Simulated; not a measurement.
# TiO3Ca2, PBE: a self-consistent calculation at fixed positions

Program: an electronic-structure code (development build), plane waves with its own PAW datasets. The cell is a known structure type with other elements put in, at an estimated volume. It was generated, and needn't be a real material.

## Input

Lengths are in Å, energies in eV and positions fractional. Keys for the starting density, mixing and convergence are left out.

```yaml
crystal:
  lattice:
    - [2.486686, 2.344859, 0.0]
    - [2.486686, -2.344859, 0.0]
    - [1.57967, 0.0, -11.044068]
  atoms:
    - { symbol: Ti, position: [0.702, 0.702, 0.495] }
    - { symbol: O, position: [0.183, 0.183, 0.503] }
    - { symbol: O, position: [0.837, 0.837, 0.323] }
    - { symbol: Ca, position: [0.312, 0.312, 0.273] }
    - { symbol: Ca, position: [0.182, 0.182, 0.719] }
    - { symbol: O, position: [0.718, 0.718, 0.662] }
kpoints:
  mp_grid: { grid: [5, 5, 2], shift: [0.5, 0.5, 0.0] }
magnetization:
  spin_polarized: false
scf:
  occupations: { method: fermi_dirac }
  lower_state_search: "off"
hamiltonian:
  pseudopotentials: { kind: paw }
  xc: pbe
basis:
  ecutwfc: 420
```

## Result

- Free energy: -7842.4437 eV per cell, -1307.0739 eV per atom (its zero depends on the PAW datasets)
- Energy extrapolated to zero smearing: -7842.3788 eV per cell
- Valence electrons: 50
- k-points at the start of the run: 18
- Spin: not polarised

Electrons near each atom are the smooth valence density's integral over a sphere (radii in Å: Ti 1.40, O 0.95, Ca 1.40). The spheres may overlap, only waves up to 11 Å⁻¹ are summed, and the values aren't ionic charges.

| Atom | Electrons |
|---|---|
| Ti 1 | 11.22 |
| O 2 | 5.58 |
| O 3 | 5.68 |
| Ca 4 | 8.48 |
| Ca 5 | 8.47 |
| O 6 | 5.69 |

Long-wave Fourier components of the smooth valence density, as its integral over the cell times exp(-iG·r), in electrons:

| h k l | d, Å | Re | Im |
|---|---|---|---|
| 0 0 1 | 11.044 | -26.2 | -0.59 |
| 0 0 2 | 5.522 | -5.22 | -0.89 |
| 0 0 3 | 3.681 | 3.36 | 1.46 |
| 0 1 0 | 3.396 | 1.46 | 0.78 |
| 1 0 0 | 3.396 | 1.46 | 0.78 |
| 0 1 1 | 3.339 | -0.59 | -3.69 |
| 1 0 1 | 3.339 | -0.59 | -3.69 |
| 0 1 -1 | 3.160 | -0.29 | -6.88 |
| 1 0 -1 | 3.160 | -0.29 | -6.88 |
| 0 1 2 | 3.027 | -1.59 | 9.12 |
| 1 0 2 | 3.027 | -1.59 | 9.12 |
| 0 1 -2 | 2.774 | -1.22 | 6.63 |
| 1 0 -2 | 2.774 | -1.22 | 6.63 |
| 0 0 4 | 2.761 | 15.5 | 0.65 |

This state isn't known to be the ground state.
